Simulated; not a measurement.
# EuIrPb4Si2, PBE: a self-consistent calculation at fixed positions

Program: an electronic-structure code (development build), plane waves with its own PAW datasets. The cell is a known structure type with other elements put in, then strained and with its atoms displaced. It was generated, and needn't be a real material.

## Input

Lengths are in Å, energies in eV and positions fractional. Keys for the starting density, mixing and convergence are left out.

```yaml
crystal:
  lattice:
    - [4.962197, -0.029513, -0.023968]
    - [-0.029513, 4.896298, 0.003154]
    - [-0.047257, 0.006219, 9.75075]
  atoms:
    - { symbol: Eu, position: [0.999795, 0.045157, 0.501239], spin: 7, spin_axis: [-0.00485, 0.00064, 0.99999] }
    - { symbol: Ir, position: [0.970479, 0.007968, 9.4e-05], spin: 1, spin_axis: [-0.00485, 0.00064, 0.99999] }
    - { symbol: Pb, position: [0.971842, 0.543461, 0.179697] }
    - { symbol: Pb, position: [0.53199, 0.97434, 0.167303] }
    - { symbol: Pb, position: [0.027079, 0.471795, 0.838108] }
    - { symbol: Pb, position: [0.540982, 0.996037, 0.839557] }
    - { symbol: Si, position: [0.468833, 0.503018, 0.366318] }
    - { symbol: Si, position: [0.49375, 0.48367, 0.656107] }
kpoints:
  mp_grid: { grid: [4, 4, 2], shift: [0.0, 0.0, 0.0] }
magnetization:
  noncollinear: true
  spin_orbit: false
scf:
  occupations: { method: fermi_dirac, width: 0.0342 }
hamiltonian:
  pseudopotentials: { kind: paw }
  xc: pbe
basis:
  ecutwfc: 420
```

## Result

- Free energy: -69597.4512 eV per cell, -8699.6814 eV per atom (its zero depends on the PAW datasets)
- Energy extrapolated to zero smearing: -69597.4473 eV per cell
- Valence electrons: 98
- k-points at the start of the run: 20
- Spin: spinor wavefunctions
- Total spin moment of the cell: about (0.0, 0.0, 7.0) μB

Electrons near each atom are the smooth valence density's integral over a sphere (radii in Å: Eu 1.40, Ir 1.40, Pb 1.40, Si 1.40). The spheres may overlap, only waves up to 11 Å⁻¹ are summed, and the values aren't ionic charges. The spin moments are the program's own, under a smooth weight round each atom that overlaps its neighbours', so an atom can show some of a neighbour's spin and they needn't add up to the total.

| Atom | Electrons | Spin moment (x, y, z), μB |
|---|---|---|
| Eu 1 | 14.69 | -0.03, 0.00, 6.52 |
| Ir 2 | 15.91 | 0.00, 0.00, 0.00 |
| Pb 3 | 12.01 | 0.00, 0.00, 0.00 |
| Pb 4 | 12.04 | 0.00, 0.00, 0.00 |
| Pb 5 | 12.02 | 0.00, 0.00, 0.00 |
| Pb 6 | 12.06 | 0.00, 0.00, 0.00 |
| Si 7 | 2.91 | 0.00, 0.00, -0.01 |
| Si 8 | 2.94 | 0.00, 0.00, -0.01 |

Long-wave Fourier components of the smooth valence density, as its integral over the cell times exp(-iG·r), in electrons:

| h k l | d, Å | Re | Im |
|---|---|---|---|
| 0 0 1 | 9.750 | 21.8 | -0.56 |
| 1 0 0 | 4.962 | 22.1 | 6.94 |
| 0 1 0 | 4.896 | 21.9 | -1.64 |
| 0 0 2 | 4.875 | 4.10 | 1.71 |
| 1 0 -1 | 4.439 | 0.21 | 5.36 |
| 1 0 1 | 4.405 | 4.98 | 4.69 |
| 0 1 1 | 4.378 | 10.3 | 4.24 |
| 0 1 -1 | 4.373 | -0.51 | 4.00 |
| 1 -1 0 | 3.506 | -7.74 | 10.6 |
| 1 0 -2 | 3.494 | 19.4 | -0.43 |
| 1 1 0 | 3.464 | -9.46 | 2.04 |
| 1 0 2 | 3.461 | 23.7 | 0.66 |
| 0 1 2 | 3.457 | 27.3 | -6.13 |
| 0 1 -2 | 3.453 | 19.6 | -4.15 |

This state isn't known to be the ground state.
